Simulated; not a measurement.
# HgPd3, PBE0: a self-consistent calculation at fixed positions

Program: an electronic-structure code (development build), plane waves with its own PAW datasets. The cell is a known structure type with other elements put in, then strained and with its atoms displaced. It was generated, and needn't be a real material.

## Input

Lengths are in Å, energies in eV and positions fractional. Keys for the starting density, mixing and convergence are left out.

```yaml
crystal:
  lattice:
    - [0.025848, 3.972151, 0.030349]
    - [3.974726, 0.025848, -0.006436]
    - [2.006106, 1.97156, -3.667329]
  atoms:
    - { symbol: Hg, position: [0.988515, 0.980061, 0.007772] }
    - { symbol: Pd, position: [0.773949, 0.223042, 0.515487] }
    - { symbol: Pd, position: [0.230511, 0.733784, 0.528066] }
    - { symbol: Pd, position: [0.526872, 0.488697, 0.973038] }
kpoints:
  mp_grid: { grid: [3, 3, 3], shift: [0, 0, 0] }
magnetization:
  spin_polarized: false
scf:
  occupations: { method: fermi_dirac, width: 0.0857 }
hamiltonian:
  pseudopotentials: { kind: paw }
  xc: pbe0
basis:
  ecutwfc: 420
```

## Result

The hybrid ran on the mesh above. Its free energy and density were then corrected to a 5×5×5 mesh, by adding the change that a PBE run showed between the two meshes.

- Free energy: -34738.0679 eV per cell, -8684.5170 eV per atom (its zero depends on the PAW datasets)
- Valence electrons: 74
- k-points at the start of the run: 14
- Spin: not polarised

Electrons near each atom are the smooth valence density's integral over a sphere (radii in Å: Hg 1.40, Pd 1.40). The spheres may overlap, only waves up to 11 Å⁻¹ are summed, and the values aren't ionic charges.

| Atom | Electrons |
|---|---|
| Hg 1 | 18.92 |
| Pd 2 | 17.59 |
| Pd 3 | 17.59 |
| Pd 4 | 17.57 |

Long-wave Fourier components of the smooth valence density, as its integral over the cell times exp(-iG·r), in electrons:

| h k l | d, Å | Re | Im |
|---|---|---|---|
| 0 0 1 | 3.679 | 1.07 | 5.22 |
| 1 0 0 | 3.517 | 4.68 | 3.16 |
| 0 1 1 | 3.502 | -0.60 | -2.02 |
| 0 1 0 | 3.492 | 1.76 | 0.93 |
| 1 0 1 | 3.473 | -1.53 | 0.70 |
| 1 1 1 | 2.828 | 0.61 | 2.89 |
| 1 -1 0 | 2.791 | 0.93 | 0.00 |
| 1 1 0 | 2.251 | 35.0 | 3.07 |
| 1 -1 -1 | 2.238 | 34.1 | -3.71 |
| 1 1 2 | 2.233 | 34.6 | 0.34 |
| 1 -1 1 | 2.210 | 33.7 | -6.31 |
| 1 0 -1 | 2.101 | -2.00 | 3.34 |
| 0 1 2 | 2.090 | 2.82 | -3.20 |
| 0 1 -1 | 2.084 | 0.39 | 2.25 |

This state isn't known to be the ground state.
